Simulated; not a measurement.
# Fe2C2O6, r2SCAN: a self-consistent calculation at fixed positions

Program: an electronic-structure code (development build), plane waves with its own PAW datasets. The cell matches entry 9014728 of the Crystallography Open Database, at 1.010 times its volume per atom.

## Input

Lengths are in Å, energies in eV and positions fractional. Keys for the starting density, mixing and convergence are left out.

```yaml
crystal:
  lattice:
    - [2.32628927, 1.34308715, 5.01010567]
    - [-2.32628927, 1.34308715, 5.01010567]
    - [0.0, -2.68616426, 5.01010567]
  atoms:
    - { symbol: Fe, position: [0.0, 0.0, 0.0] }
    - { symbol: Fe, position: [0.5, 0.5, 0.5] }
    - { symbol: C, position: [0.25, 0.25, 0.25] }
    - { symbol: C, position: [0.75, 0.75, 0.75] }
    - { symbol: O, position: [0.528, 0.972, 0.25] }
    - { symbol: O, position: [0.25, 0.528, 0.972] }
    - { symbol: O, position: [0.972, 0.25, 0.528] }
    - { symbol: O, position: [0.472, 0.028, 0.75] }
    - { symbol: O, position: [0.75, 0.472, 0.028] }
    - { symbol: O, position: [0.028, 0.75, 0.472] }
kpoints:
  mp_grid: { grid: [5, 5, 5], shift: [0.0, 0.0, 0.0] }
magnetization:
  spin_polarized: false
scf:
  occupations: { method: gaussian, width: 0.017 }
  lower_state_search: "off"
hamiltonian:
  pseudopotentials: { kind: paw }
  xc: r2scan
basis:
  ecutwfc: 500
```

## Result

- Free energy: -12882.5906 eV per cell, -1288.2591 eV per atom (its zero depends on the PAW datasets)
- Energy extrapolated to zero smearing: -12882.5906 eV per cell
- Valence electrons: 76
- k-points at the start of the run: 19
- Spin: not polarised

Electrons near each atom are the smooth valence density's integral over a sphere (radii in Å: Fe 1.40, C 1.06, O 0.95). The spheres may overlap, only waves up to 11 Å⁻¹ are summed, and the values aren't ionic charges.

| Atom | Electrons |
|---|---|
| Fe 1 | 15.55 |
| Fe 2 | 15.55 |
| C 3 | 5.85 |
| C 4 | 5.85 |
| O 5 | 5.98 |
| O 6 | 5.98 |
| O 7 | 5.98 |
| O 8 | 5.98 |
| O 9 | 5.98 |
| O 10 | 5.98 |

Long-wave Fourier components of the smooth valence density, as its integral over the cell times exp(-iG·r), in electrons:

| h k l | d, Å | Re | Im |
|---|---|---|---|
| 1 0 1 | 3.551 | 13.7 | 0.00 |
| 0 1 1 | 3.551 | 13.7 | 0.00 |
| 1 1 0 | 3.551 | 13.7 | 0.00 |
| 1 1 2 | 2.748 | 30.6 | 0.00 |
| 2 1 1 | 2.748 | 30.6 | 0.00 |
| 1 2 1 | 2.748 | 30.6 | 0.00 |
| 2 2 2 | 2.505 | -6.14 | 0.00 |
| 0 1 -1 | 2.326 | 12.7 | 0.00 |
| 1 0 -1 | 2.326 | 12.7 | 0.00 |
| 1 -1 0 | 2.326 | 12.7 | 0.00 |
| 0 1 2 | 2.110 | -15.0 | 0.00 |
| 1 0 2 | 2.110 | 15.0 | 0.00 |
| 2 0 1 | 2.110 | -15.0 | 0.00 |
| 0 2 1 | 2.110 | 15.0 | 0.00 |

This state isn't known to be the ground state.
